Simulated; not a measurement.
# La2Sb2Al2O7, r2SCAN: a self-consistent calculation at fixed positions

Program: an electronic-structure code (development build), plane waves with its own PAW datasets. The cell is a known structure type with other elements put in, at an estimated volume. It was generated, and needn't be a real material.

## Input

Lengths are in Å, energies in eV and positions fractional. Keys for the starting density, mixing and convergence are left out.

```yaml
crystal:
  lattice:
    - [5.614881, 0.0, 0.0]
    - [-2.807441, 4.862632, 0.0]
    - [0.0, 0.0, 8.019835]
  atoms:
    - { symbol: La, position: [0.33333, 0.66667, 0.58969] }
    - { symbol: La, position: [0.66667, 0.33333, 0.41031] }
    - { symbol: Sb, position: [0.33333, 0.66667, 0.15516] }
    - { symbol: Sb, position: [0.66667, 0.33333, 0.84484] }
    - { symbol: Al, position: [0.0, 0.0, 0.21158] }
    - { symbol: Al, position: [0.0, 0.0, 0.78842] }
    - { symbol: O, position: [0.16874, 0.83126, 0.2895] }
    - { symbol: O, position: [0.16874, 0.33748, 0.2895] }
    - { symbol: O, position: [0.66252, 0.83126, 0.2895] }
    - { symbol: O, position: [0.83126, 0.16874, 0.7105] }
    - { symbol: O, position: [0.33748, 0.16874, 0.7105] }
    - { symbol: O, position: [0.83126, 0.66252, 0.7105] }
    - { symbol: O, position: [0.0, 0.0, 0.0] }
kpoints:
  mp_grid: { grid: [4, 4, 3], shift: [0.0, 0.0, 0.0] }
magnetization:
  spin_polarized: false
scf:
  occupations: { method: fermi_dirac }
  lower_state_search: "off"
hamiltonian:
  pseudopotentials: { kind: paw }
  xc: r2scan
total_charge: 1
basis:
  ecutwfc: 500
```

## Result

- Free energy: -30608.3468 eV per cell, -2354.4882 eV per atom (its zero depends on the PAW datasets)
- Energy extrapolated to zero smearing: -30608.2336 eV per cell
- Valence electrons: 99
- k-points at the start of the run: 9
- Spin: not polarised

Electrons near each atom are the smooth valence density's integral over a sphere (radii in Å: La 1.40, Sb 1.40, Al 1.40, O 0.95). The spheres may overlap, only waves up to 11 Å⁻¹ are summed, and the values aren't ionic charges.

| Atom | Electrons |
|---|---|
| La 1 | 8.16 |
| La 2 | 8.16 |
| Sb 3 | 13.61 |
| Sb 4 | 13.61 |
| Al 5 | 4.64 |
| Al 6 | 4.64 |
| O 7 | 5.83 |
| O 8 | 5.83 |
| O 9 | 5.83 |
| O 10 | 5.83 |
| O 11 | 5.83 |
| O 12 | 5.83 |
| O 13 | 5.87 |

Long-wave Fourier components of the smooth valence density, as its integral over the cell times exp(-iG·r), in electrons:

| h k l | d, Å | Re | Im |
|---|---|---|---|
| 0 0 1 | 8.020 | -1.85 | 0.00 |
| 1 0 0 | 4.863 | -5.28 | 0.00 |
| 1 -1 0 | 4.863 | -5.28 | 0.00 |
| 0 1 0 | 4.863 | -5.28 | 0.00 |
| 0 1 1 | 4.158 | 22.8 | 0.00 |
| 0 1 -1 | 4.158 | -15.2 | 0.00 |
| 1 0 1 | 4.158 | -15.2 | 0.00 |
| 1 0 -1 | 4.158 | 22.8 | 0.00 |
| 1 -1 1 | 4.158 | 22.8 | 0.00 |
| 1 -1 -1 | 4.158 | -15.2 | 0.00 |
| 0 0 2 | 4.010 | -26.0 | 0.00 |
| 0 1 2 | 3.094 | 18.7 | 0.00 |
| 0 1 -2 | 3.094 | -15.9 | 0.00 |
| 1 0 2 | 3.094 | -15.9 | 0.00 |

This state isn't known to be the ground state.
